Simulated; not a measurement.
# Mn4Si4, PBE: a self-consistent calculation at fixed positions

Program: an electronic-structure code (development build), plane waves with its own PAW datasets. The cell is strained, with displaced atoms. It was generated, and needn't be a real material.

## Input

Lengths are in Å, energies in eV and positions fractional. Keys for the starting density, mixing and convergence are left out.

```yaml
crystal:
  lattice:
    - [4.462819, 0.001185, 0.002571]
    - [0.001185, 4.514761, 0.072423]
    - [0.002571, 0.072423, 4.483379]
  atoms:
    - { symbol: Mn, position: [0.185844, 0.115504, 0.18308] }
    - { symbol: Mn, position: [0.358124, 0.891327, 0.588109] }
    - { symbol: Mn, position: [0.637044, 0.314708, 0.868011] }
    - { symbol: Mn, position: [0.824299, 0.605356, 0.309594] }
    - { symbol: Si, position: [0.847748, 0.846872, 0.859025] }
    - { symbol: Si, position: [0.62879, 0.162212, 0.319316] }
    - { symbol: Si, position: [0.342589, 0.618921, 0.177614] }
    - { symbol: Si, position: [0.140491, 0.372589, 0.630486] }
kpoints:
  mp_grid: { grid: [4, 4, 4], shift: [0.5, 0.5, 0.5] }
magnetization:
  spin_polarized: false
scf:
  occupations: { method: fermi_dirac }
  lower_state_search: "off"
hamiltonian:
  pseudopotentials: { kind: paw }
  xc: pbe
basis:
  ecutwfc: 420
```

## Result

- Free energy: -18138.9698 eV per cell, -2267.3712 eV per atom (its zero depends on the PAW datasets)
- Energy extrapolated to zero smearing: -18138.8314 eV per cell
- Valence electrons: 76
- k-points at the start of the run: 32
- Spin: not polarised

Electrons near each atom are the smooth valence density's integral over a sphere (radii in Å: Mn 1.40, Si 1.40). The spheres may overlap, only waves up to 11 Å⁻¹ are summed, and the values aren't ionic charges.

| Atom | Electrons |
|---|---|
| Mn 1 | 15.59 |
| Mn 2 | 15.51 |
| Mn 3 | 15.37 |
| Mn 4 | 15.51 |
| Si 5 | 3.84 |
| Si 6 | 4.85 |
| Si 7 | 4.28 |
| Si 8 | 3.98 |

Long-wave Fourier components of the smooth valence density, as its integral over the cell times exp(-iG·r), in electrons:

| h k l | d, Å | Re | Im |
|---|---|---|---|
| 0 1 0 | 4.513 | 3.51 | -4.47 |
| 0 0 1 | 4.482 | -1.77 | -8.12 |
| 1 0 0 | 4.463 | -5.67 | -0.68 |
| 0 1 1 | 3.232 | -0.22 | -13.9 |
| 1 1 0 | 3.174 | -3.07 | -19.6 |
| 1 -1 0 | 3.172 | -3.56 | -25.1 |
| 1 0 1 | 3.164 | -0.99 | -8.91 |
| 1 0 -1 | 3.160 | 2.90 | 20.2 |
| 0 1 -1 | 3.130 | -6.27 | -17.7 |
| 1 1 1 | 2.619 | -0.38 | 24.2 |
| 1 -1 -1 | 2.616 | 13.8 | 13.8 |
| 1 -1 1 | 2.563 | 3.29 | -18.5 |
| 1 1 -1 | 2.562 | 17.2 | -8.00 |
| 0 2 0 | 2.256 | -1.15 | -2.24 |

This state isn't known to be the ground state.
